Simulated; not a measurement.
# Br6Ti2Cs2, PBE: a self-consistent calculation at fixed positions

Program: an electronic-structure code (development build), plane waves with its own PAW datasets. The cell is a slab in vacuum. It was generated, and needn't be a real material.

## Input

Lengths are in Å, energies in eV and positions fractional. Keys for the starting density, mixing and convergence are left out.

```yaml
crystal:
  lattice:
    - [7.952907, 0.0, 0.0]
    - [3.783032, -6.657614, 0.0]
    - [0.0, 0.0, 21.87275684]
  atoms:
    - { symbol: Br, position: [0.188704, 0.139335, 0.53849364] }
    - { symbol: Br, position: [0.338312, 0.822054, 0.3896455] }
    - { symbol: Br, position: [0.192716, 0.636424, 0.53524962] }
    - { symbol: Br, position: [0.849049, 0.831188, 0.38861128] }
    - { symbol: Br, position: [0.701635, 0.126102, 0.53688097] }
    - { symbol: Br, position: [0.843914, 0.308451, 0.39293096] }
    - { symbol: Ti, position: [0.010286, 0.985751, 0.46693907] }
    - { symbol: Ti, position: [0.032189, 0.952216, 0.61138872] }
    - { symbol: Cs, position: [0.333456, 0.328614, 0.39394162] }
    - { symbol: Cs, position: [0.689557, 0.637157, 0.53926382] }
kpoints:
  mp_grid: { grid: [3, 3, 1], shift: [0.0, 0.5, 0.0] }
magnetization:
  spin_polarized: false
scf:
  occupations: { method: fermi_dirac }
  lower_state_search: "off"
hamiltonian:
  pseudopotentials: { kind: paw }
  xc: pbe
efield:
  axis: 3
  dipole_correction: true
basis:
  ecutwfc: 420
```

## Result

- Free energy: -33049.6060 eV per cell, -3304.9606 eV per atom (its zero depends on the PAW datasets)
- Energy extrapolated to zero smearing: -33049.3517 eV per cell
- Valence electrons: 84
- k-points at the start of the run: 5
- Spin: not polarised

Electrons near each atom are the smooth valence density's integral over a sphere (radii in Å: Br 1.40, Ti 1.40, Cs 1.40). The spheres may overlap, only waves up to 11 Å⁻¹ are summed, and the values aren't ionic charges.

| Atom | Electrons |
|---|---|
| Br 1 | 6.06 |
| Br 2 | 6.02 |
| Br 3 | 6.08 |
| Br 4 | 6.02 |
| Br 5 | 6.08 |
| Br 6 | 6.03 |
| Ti 7 | 10.53 |
| Ti 8 | 10.53 |
| Cs 9 | 6.67 |
| Cs 10 | 6.67 |

Long-wave Fourier components of the smooth valence density, as the integral over the cell of the density times exp(-iG·r), in electrons:

| h k l | d, Å | Re | Im |
|---|---|---|---|
| 0 0 1 | 21.873 | -72.1 | -6.64 |
| 0 0 2 | 10.936 | 42.9 | 8.23 |
| 0 0 3 | 7.291 | -11.0 | -3.24 |
| 1 0 0 | 6.915 | 21.1 | -3.00 |
| 1 1 0 | 6.740 | 21.1 | 1.69 |
| 0 1 0 | 6.658 | 20.3 | 4.00 |
| 1 0 1 | 6.593 | -17.9 | 6.47 |
| 1 0 -1 | 6.593 | -18.5 | -1.87 |
| 1 1 1 | 6.441 | -17.7 | 2.72 |
| 1 1 -1 | 6.441 | -18.6 | -5.16 |
| 0 1 1 | 6.369 | -19.6 | 0.73 |
| 0 1 -1 | 6.369 | -15.1 | -7.13 |
| 1 0 2 | 5.844 | 10.6 | -5.95 |
| 1 0 -2 | 5.844 | 11.2 | 4.74 |

This state isn't known to be the ground state.
